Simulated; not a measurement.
# NaOCN, r2SCAN: a self-consistent calculation at fixed positions

Program: an electronic-structure code (development build), plane waves with its own PAW datasets. The cell is strained, with displaced atoms. It was generated, and needn't be a real material.

## Input

Lengths are in Å, energies in eV and positions fractional. Keys for the starting density, mixing and convergence are left out.

```yaml
crystal:
  lattice:
    - [1.187861, -3.288805, -0.020478]
    - [-0.008139, 1.822254, -2.904698]
    - [4.210493, 3.253499, 0.013043]
  atoms:
    - { symbol: Na, position: [0.504924, 0.492671, 0.494198] }
    - { symbol: O, position: [0.893846, 0.054162, 0.75693] }
    - { symbol: C, position: [0.01886, 0.967228, 0.982633] }
    - { symbol: "N", position: [0.072275, 0.92348, 0.218688] }
kpoints:
  mp_grid: { grid: [6, 6, 4], shift: [0.5, 0.0, 0.5] }
magnetization:
  spin_polarized: false
scf:
  occupations: { method: gaussian, width: 0.0882 }
  lower_state_search: "off"
hamiltonian:
  pseudopotentials: { kind: paw }
  xc: r2scan
basis:
  ecutwfc: 500
```

## Result

- Free energy: -2694.6665 eV per cell, -673.6666 eV per atom (its zero depends on the PAW datasets)
- Energy extrapolated to zero smearing: -2694.6665 eV per cell
- Valence electrons: 24
- k-points at the start of the run: 72
- Spin: not polarised

Electrons near each atom are the smooth valence density's integral over a sphere (radii in Å: Na 1.40, O 0.95, C 1.06, N 1.02). The spheres may overlap, only waves up to 11 Å⁻¹ are summed, and the values aren't ionic charges.

| Atom | Electrons |
|---|---|
| Na 1 | 8.39 |
| O 2 | 6.18 |
| C 3 | 5.96 |
| N 4 | 5.39 |

Long-wave Fourier components of the smooth valence density, as its integral over the cell times exp(-iG·r), in electrons:

| h k l | d, Å | Re | Im |
|---|---|---|---|
| 0 0 1 | 4.958 | -3.68 | 0.96 |
| 1 0 0 | 2.988 | 2.06 | 1.19 |
| 1 -1 -1 | 2.927 | 2.24 | -0.84 |
| 0 1 0 | 2.915 | 2.58 | 0.23 |
| 1 -1 0 | 2.790 | 12.5 | -0.13 |
| 1 0 -1 | 2.789 | 13.1 | -1.49 |
| 0 1 1 | 2.773 | 11.9 | 2.51 |
| 0 0 2 | 2.479 | 1.15 | -0.14 |
| 1 0 1 | 2.378 | 4.63 | 0.41 |
| 1 -1 -2 | 2.317 | 4.84 | -2.27 |
| 0 1 -1 | 2.315 | 5.57 | -0.75 |
| 1 -1 1 | 2.124 | -8.62 | 0.14 |
| 0 1 2 | 2.114 | -8.80 | -0.58 |
| 1 0 -2 | 2.102 | -8.18 | -0.33 |

This state isn't known to be the ground state.
